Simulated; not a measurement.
# PbSb, r2SCAN: a self-consistent calculation at fixed positions

Program: an electronic-structure code (development build), plane waves with its own PAW datasets. The cell is a known structure type with other elements put in, at an estimated volume. It was generated, and needn't be a real material.

## Input

Lengths are in Å, energies in eV and positions fractional. Keys for the starting density, mixing and convergence are left out.

```yaml
crystal:
  lattice:
    - [3.883897, 0.0, 0.0]
    - [0.0, 3.883897, 0.0]
    - [0.0, 0.0, 3.883897]
  atoms:
    - { symbol: Pb, position: [0.0, 0.0, 0.0] }
    - { symbol: Sb, position: [0.5, 0.5, 0.5] }
kpoints:
  mp_grid: { grid: [5, 5, 5], shift: [0.0, 0.0, 0.0] }
magnetization:
  spin_polarized: false
scf:
  occupations: { method: fermi_dirac }
  lower_state_search: "off"
hamiltonian:
  pseudopotentials: { kind: paw }
  xc: r2scan
basis:
  ecutwfc: 500
```

## Result

- Free energy: -18419.7730 eV per cell, -9209.8865 eV per atom (its zero depends on the PAW datasets)
- Energy extrapolated to zero smearing: -18419.7564 eV per cell
- Valence electrons: 29
- k-points at the start of the run: 10
- Spin: not polarised

Electrons near each atom are the smooth valence density's integral over a sphere (radii in Å: Pb 1.40, Sb 1.40). The spheres may overlap, only waves up to 11 Å⁻¹ are summed, and the values aren't ionic charges.

| Atom | Electrons |
|---|---|
| Pb 1 | 11.93 |
| Sb 2 | 12.99 |

Long-wave Fourier components of the smooth valence density, as its integral over the cell times exp(-iG·r), in electrons:

| h k l | d, Å | Re | Im |
|---|---|---|---|
| 0 0 1 | 3.884 | -1.33 | 0.00 |
| 0 1 0 | 3.884 | -1.33 | 0.00 |
| 1 0 0 | 3.884 | -1.33 | 0.00 |
| 0 1 1 | 2.746 | 14.9 | 0.00 |
| 0 1 -1 | 2.746 | 14.9 | 0.00 |
| 1 0 1 | 2.746 | 14.9 | 0.00 |
| 1 0 -1 | 2.746 | 14.9 | 0.00 |
| 1 1 0 | 2.746 | 14.9 | 0.00 |
| 1 -1 0 | 2.746 | 14.9 | 0.00 |
| 1 1 1 | 2.242 | -1.46 | 0.00 |
| 1 1 -1 | 2.242 | -1.46 | 0.00 |
| 1 -1 1 | 2.242 | -1.46 | 0.00 |
| 1 -1 -1 | 2.242 | -1.46 | 0.00 |
| 0 0 2 | 1.942 | 9.66 | 0.00 |

This state isn't known to be the ground state.
